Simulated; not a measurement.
# TlRb2I6, r2SCAN: a self-consistent calculation at fixed positions

Program: an electronic-structure code (development build), plane waves with its own PAW datasets. The cell is a known structure type with other elements put in, at an estimated volume. It was generated, and needn't be a real material.

## Input

Lengths are in Å, energies in eV and positions fractional. Keys for the starting density, mixing and convergence are left out.

```yaml
crystal:
  lattice:
    - [0.0, 5.881625, 5.881625]
    - [5.881625, 0.0, 5.881625]
    - [5.881625, 5.881625, 0.0]
  atoms:
    - { symbol: Tl, position: [0.0, 0.0, 0.0] }
    - { symbol: Rb, position: [0.25, 0.25, 0.25] }
    - { symbol: Rb, position: [0.75, 0.75, 0.75] }
    - { symbol: I, position: [0.755, 0.245, 0.245] }
    - { symbol: I, position: [0.245, 0.755, 0.245] }
    - { symbol: I, position: [0.245, 0.755, 0.755] }
    - { symbol: I, position: [0.755, 0.245, 0.755] }
    - { symbol: I, position: [0.245, 0.245, 0.755] }
    - { symbol: I, position: [0.755, 0.755, 0.245] }
kpoints:
  mp_grid: { grid: [3, 3, 3], shift: [0.0, 0.0, 0.0] }
magnetization:
  spin_polarized: false
scf:
  occupations: { method: fermi_dirac }
  lower_state_search: "off"
hamiltonian:
  pseudopotentials: { kind: paw }
  xc: r2scan
basis:
  ecutwfc: 500
```

## Result

- Free energy: -63190.2894 eV per cell, -7021.1433 eV per atom (its zero depends on the PAW datasets)
- Energy extrapolated to zero smearing: -63190.1720 eV per cell
- Valence electrons: 133
- k-points at the start of the run: 4
- Spin: not polarised

Electrons near each atom are the smooth valence density's integral over a sphere (radii in Å: Tl 1.40, Rb 1.40, I 1.40). The spheres may overlap, only waves up to 11 Å⁻¹ are summed, and the values aren't ionic charges.

| Atom | Electrons |
|---|---|
| Tl 1 | 11.25 |
| Rb 2 | 7.43 |
| Rb 3 | 7.43 |
| I 4 | 15.08 |
| I 5 | 15.08 |
| I 6 | 15.08 |
| I 7 | 15.08 |
| I 8 | 15.08 |
| I 9 | 15.08 |

Long-wave Fourier components of the smooth valence density, as its integral over the cell times exp(-iG·r), in electrons:

| h k l | d, Å | Re | Im |
|---|---|---|---|
| 0 1 0 | 6.792 | 14.0 | 0.00 |
| 1 0 0 | 6.792 | 14.0 | 0.00 |
| 1 1 1 | 6.792 | 14.0 | 0.00 |
| 0 0 1 | 6.792 | 14.0 | 0.00 |
| 0 1 1 | 5.882 | 26.0 | 0.00 |
| 1 0 1 | 5.882 | 26.0 | 0.00 |
| 1 1 0 | 5.882 | 26.0 | 0.00 |
| 1 2 1 | 4.159 | -5.05 | 0.00 |
| 2 1 1 | 4.159 | -5.05 | 0.00 |
| 0 1 -1 | 4.159 | -5.05 | 0.00 |
| 1 0 -1 | 4.159 | -5.05 | 0.00 |
| 1 1 2 | 4.159 | -5.05 | 0.00 |
| 1 -1 0 | 4.159 | -5.05 | 0.00 |
| 0 2 1 | 3.547 | 7.30 | 0.00 |

This state isn't known to be the ground state.
